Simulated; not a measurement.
# Bi3Pt3, a composed functional: a self-consistent calculation at fixed positions

Program: an electronic-structure code (development build), plane waves with its own PAW datasets. The cell is a known structure type with other elements put in, then strained and with its atoms displaced. It was generated, and needn't be a real material.

## Input

Lengths are in Å, energies in eV and positions fractional. Keys for the starting density, mixing and convergence are left out.

```yaml
crystal:
  lattice:
    - [2.822913, 4.877254, 0.117831]
    - [-2.860834, 4.899147, 0.1887]
    - [-0.058655, 0.146475, 4.766082]
  atoms:
    - { symbol: Bi, position: [0.507458, 0.509371, 0.988412] }
    - { symbol: Bi, position: [0.507622, 0.987463, 0.012164] }
    - { symbol: Bi, position: [0.983485, 0.505906, 0.997554] }
    - { symbol: Pt, position: [0.02042, 0.005728, 0.008209] }
    - { symbol: Pt, position: [0.325192, 0.339312, 0.490679] }
    - { symbol: Pt, position: [0.669731, 0.649087, 0.504239] }
kpoints:
  mp_grid: { grid: [4, 4, 4], shift: [0.5, 0.5, 0.0] }
magnetization:
  spin_polarized: false
scf:
  occupations: { method: methfessel_paxton, width: 0.0382 }
  lower_state_search: "off"
hamiltonian:
  pseudopotentials: { kind: paw }
  xc: { exchange: rpw86, correlation: lda }
basis:
  ecutwfc: 420
```

## Result

- Free energy: -75810.9757 eV per cell, -12635.1626 eV per atom (its zero depends on the PAW datasets)
- Energy extrapolated to zero smearing: -75810.9756 eV per cell
- Valence electrons: 99
- k-points at the start of the run: 32
- Spin: not polarised

Electrons near each atom are the smooth valence density's integral over a sphere (radii in Å: Bi 1.40, Pt 1.40). The spheres may overlap, only waves up to 11 Å⁻¹ are summed, and the values aren't ionic charges.

| Atom | Electrons |
|---|---|
| Bi 1 | 13.26 |
| Bi 2 | 13.19 |
| Bi 3 | 13.22 |
| Pt 4 | 17.10 |
| Pt 5 | 16.98 |
| Pt 6 | 17.09 |

Long-wave Fourier components of the smooth valence density, as its integral over the cell times exp(-iG·r), in electrons:

| h k l | d, Å | Re | Im |
|---|---|---|---|
| 0 1 0 | 4.925 | -13.2 | 0.85 |
| 1 0 0 | 4.897 | -10.6 | 0.13 |
| 1 1 0 | 4.881 | -10.5 | -5.46 |
| 0 0 1 | 4.758 | 18.8 | -1.08 |
| 1 1 1 | 3.518 | 15.5 | -2.47 |
| 0 1 1 | 3.515 | 16.2 | -0.29 |
| 1 0 1 | 3.430 | 13.5 | 0.10 |
| 1 0 -1 | 3.396 | 15.4 | 0.66 |
| 0 1 -1 | 3.336 | 17.4 | 3.43 |
| 1 1 -1 | 3.306 | 13.1 | -3.90 |
| 1 -1 0 | 2.841 | 23.7 | -1.41 |
| 1 2 0 | 2.832 | 23.4 | 0.33 |
| 2 1 0 | 2.816 | 23.2 | -1.89 |
| 1 2 1 | 2.507 | -15.4 | -3.50 |

This state isn't known to be the ground state.
